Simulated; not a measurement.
# Rb3Cl6Sc, PBE: a self-consistent calculation at fixed positions

Program: an electronic-structure code (development build), plane waves with its own PAW datasets. The cell matches entry 7700433 of the Crystallography Open Database, at 1.039 times its volume per atom.

## Input

Lengths are in Å, energies in eV and positions fractional. Keys for the starting density, mixing and convergence are left out.

```yaml
crystal:
  lattice:
    - [0.0, 5.411707, 5.411707]
    - [5.411707, 0.0, 5.411707]
    - [5.411707, 5.411707, 0.0]
  atoms:
    - { symbol: Rb, position: [0.25, 0.25, 0.25] }
    - { symbol: Rb, position: [0.75, 0.75, 0.75] }
    - { symbol: Rb, position: [0.5, 0.5, 0.5] }
    - { symbol: Cl, position: [0.2299, 0.7701, 0.7701] }
    - { symbol: Cl, position: [0.7701, 0.2299, 0.7701] }
    - { symbol: Cl, position: [0.7701, 0.2299, 0.2299] }
    - { symbol: Cl, position: [0.2299, 0.7701, 0.2299] }
    - { symbol: Cl, position: [0.7701, 0.7701, 0.2299] }
    - { symbol: Cl, position: [0.2299, 0.2299, 0.7701] }
    - { symbol: Sc, position: [0.0, 0.0, 0.0] }
kpoints:
  mp_grid: { grid: [3, 3, 3], shift: [0.0, 0.0, 0.0] }
magnetization:
  spin_polarized: false
scf:
  occupations: { method: fermi_dirac }
  lower_state_search: "off"
hamiltonian:
  pseudopotentials: { kind: paw }
  xc: pbe
basis:
  ecutwfc: 420
```

## Result

- Free energy: -18435.0209 eV per cell, -1843.5021 eV per atom (its zero depends on the PAW datasets)
- Energy extrapolated to zero smearing: -18435.0209 eV per cell
- Valence electrons: 80
- k-points at the start of the run: 4
- Spin: not polarised

Electrons near each atom are the smooth valence density's integral over a sphere (radii in Å: Rb 1.40, Cl 1.28, Sc 1.40). The spheres may overlap, only waves up to 11 Å⁻¹ are summed, and the values aren't ionic charges.

| Atom | Electrons |
|---|---|
| Rb 1 | 7.42 |
| Rb 2 | 7.42 |
| Rb 3 | 7.56 |
| Cl 4 | 6.25 |
| Cl 5 | 6.25 |
| Cl 6 | 6.25 |
| Cl 7 | 6.25 |
| Cl 8 | 6.25 |
| Cl 9 | 6.25 |
| Sc 10 | 9.58 |

Long-wave Fourier components of the smooth valence density, as its integral over the cell times exp(-iG·r), in electrons:

| h k l | d, Å | Re | Im |
|---|---|---|---|
| 0 0 1 | 6.249 | 6.58 | 0.00 |
| 0 1 0 | 6.249 | 6.58 | 0.00 |
| 1 0 0 | 6.249 | 6.58 | 0.00 |
| 1 1 1 | 6.249 | 6.58 | 0.00 |
| 0 1 1 | 5.412 | 14.1 | 0.00 |
| 1 0 1 | 5.412 | 14.1 | 0.00 |
| 1 1 0 | 5.412 | 14.1 | 0.00 |
| 0 1 -1 | 3.827 | 14.7 | 0.00 |
| 1 0 -1 | 3.827 | 14.7 | 0.00 |
| 1 1 2 | 3.827 | 14.7 | 0.00 |
| 1 2 1 | 3.827 | 14.7 | 0.00 |
| 1 -1 0 | 3.827 | 14.7 | 0.00 |
| 2 1 1 | 3.827 | 14.7 | 0.00 |
| 0 1 2 | 3.263 | 1.04 | 0.00 |

This state isn't known to be the ground state.
